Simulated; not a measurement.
# Br2CoSc, r2SCAN with spin-orbit coupling: a self-consistent calculation at fixed positions

Program: an electronic-structure code (development build), plane waves with its own PAW datasets. The cell is a known structure type with other elements put in, at an estimated volume. It was generated, and needn't be a real material.

## Input

Lengths are in Å, energies in eV and positions fractional. Keys for the starting density, mixing and convergence are left out.

```yaml
crystal:
  lattice:
    - [2.039234, 3.532054, 0.0]
    - [-2.039234, 3.532054, 0.0]
    - [0.0, 0.0, 6.6618]
  atoms:
    - { symbol: Br, position: [0.3333, 0.3334, 0.776] }
    - { symbol: Br, position: [0.6667, 0.6666, 0.2542] }
    - { symbol: Co, position: [0.3333, 0.3334, 0.4126] }
    - { symbol: Sc, position: [0.0, 0.0, 0.0] }
kpoints:
  mp_grid: { grid: [5, 5, 3], shift: [0.0, 0.0, 0.5] }
magnetization:
  noncollinear: true
  spin_orbit: true
scf:
  occupations: { method: fermi_dirac, width: 0.1472 }
hamiltonian:
  pseudopotentials: { kind: paw_fr }
  xc: r2scan
basis:
  ecutwfc: 500
```

## Result

- Free energy: -12849.5739 eV per cell, -3212.3935 eV per atom (its zero depends on the PAW datasets)
- Energy extrapolated to zero smearing: -12849.3719 eV per cell
- Valence electrons: 42
- k-points at the start of the run: 24
- Spin: spinor wavefunctions, with every site's spin moment under 0.01 μB

Electrons near each atom are the smooth valence density's integral over a sphere (radii in Å: Br 1.40, Co 1.39, Sc 1.40). The spheres may overlap, only waves up to 11 Å⁻¹ are summed, and the values aren't ionic charges.

| Atom | Electrons |
|---|---|
| Br 1 | 6.23 |
| Br 2 | 6.23 |
| Co 3 | 16.36 |
| Sc 4 | 9.42 |

Long-wave Fourier components of the smooth valence density, as its integral over the cell times exp(-iG·r), in electrons:

| h k l | d, Å | Re | Im |
|---|---|---|---|
| 0 0 1 | 6.662 | -3.32 | -8.37 |
| 0 1 0 | 3.532 | -3.35 | -11.8 |
| 1 0 0 | 3.532 | -3.34 | -11.8 |
| 1 1 0 | 3.532 | -3.34 | 11.8 |
| 0 0 2 | 3.331 | 6.38 | 13.1 |
| 0 1 1 | 3.121 | 11.1 | 12.4 |
| 0 1 -1 | 3.121 | 12.4 | 5.64 |
| 1 0 1 | 3.121 | 11.1 | 12.4 |
| 1 0 -1 | 3.121 | 12.4 | 5.65 |
| 1 1 1 | 3.121 | 12.4 | -5.65 |
| 1 1 -1 | 3.121 | 11.1 | -12.4 |
| 0 1 2 | 2.423 | 13.4 | -9.77 |
| 0 1 -2 | 2.423 | -4.79 | 0.83 |
| 1 0 2 | 2.423 | 13.4 | -9.76 |

A later search on this cell and these settings reached a lower state, so the state above isn't the ground state.
